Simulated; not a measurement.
# TbSb, PBE: a self-consistent calculation at fixed positions

Program: an electronic-structure code (development build), plane waves with its own PAW datasets. The cell matches entry 1537716 of the Crystallography Open Database, at 1.042 times its volume per atom.

## Input

Lengths are in Å, energies in eV and positions fractional. Keys for the starting density, mixing and convergence are left out.

```yaml
crystal:
  lattice:
    - [0.0, 3.127187, 3.127187]
    - [3.127187, 0.0, 3.127187]
    - [3.127187, 3.127187, 0.0]
  atoms:
    - { symbol: Tb, position: [0.0, 0.0, 0.0] }
    - { symbol: Sb, position: [0.5, 0.5, 0.5] }
kpoints:
  mp_grid: { grid: [5, 5, 5], shift: [0.0, 0.0, 0.0] }
magnetization:
  spin_polarized: false
scf:
  occupations: { method: fermi_dirac }
  lower_state_search: "off"
hamiltonian:
  pseudopotentials: { kind: paw }
  xc: pbe
basis:
  ecutwfc: 420
```

## Result

- Free energy: -16425.2844 eV per cell, -8212.6422 eV per atom (its zero depends on the PAW datasets)
- Energy extrapolated to zero smearing: -16424.8654 eV per cell
- Valence electrons: 34
- k-points at the start of the run: 10
- Spin: not polarised

Electrons near each atom are the smooth valence density's integral over a sphere (radii in Å: Tb 1.40, Sb 1.40). The spheres may overlap, only waves up to 11 Å⁻¹ are summed, and the values aren't ionic charges.

| Atom | Electrons |
|---|---|
| Tb 1 | 16.82 |
| Sb 2 | 13.26 |

Long-wave Fourier components of the smooth valence density, as its integral over the cell times exp(-iG·r), in electrons:

| h k l | d, Å | Re | Im |
|---|---|---|---|
| 0 0 1 | 3.611 | 2.89 | 0.00 |
| 0 1 0 | 3.611 | 2.89 | 0.00 |
| 1 0 0 | 3.611 | 2.89 | 0.00 |
| 1 1 1 | 3.611 | 2.89 | 0.00 |
| 0 1 1 | 3.127 | 21.2 | 0.00 |
| 1 0 1 | 3.127 | 21.2 | 0.00 |
| 1 1 0 | 3.127 | 21.2 | 0.00 |
| 0 1 -1 | 2.211 | 15.3 | 0.00 |
| 1 0 -1 | 2.211 | 15.3 | 0.00 |
| 1 1 2 | 2.211 | 15.3 | 0.00 |
| 1 2 1 | 2.211 | 15.3 | 0.00 |
| 1 -1 0 | 2.211 | 15.3 | 0.00 |
| 2 1 1 | 2.211 | 15.3 | 0.00 |
| 0 1 2 | 1.886 | 1.77 | 0.00 |

This state isn't known to be the ground state.
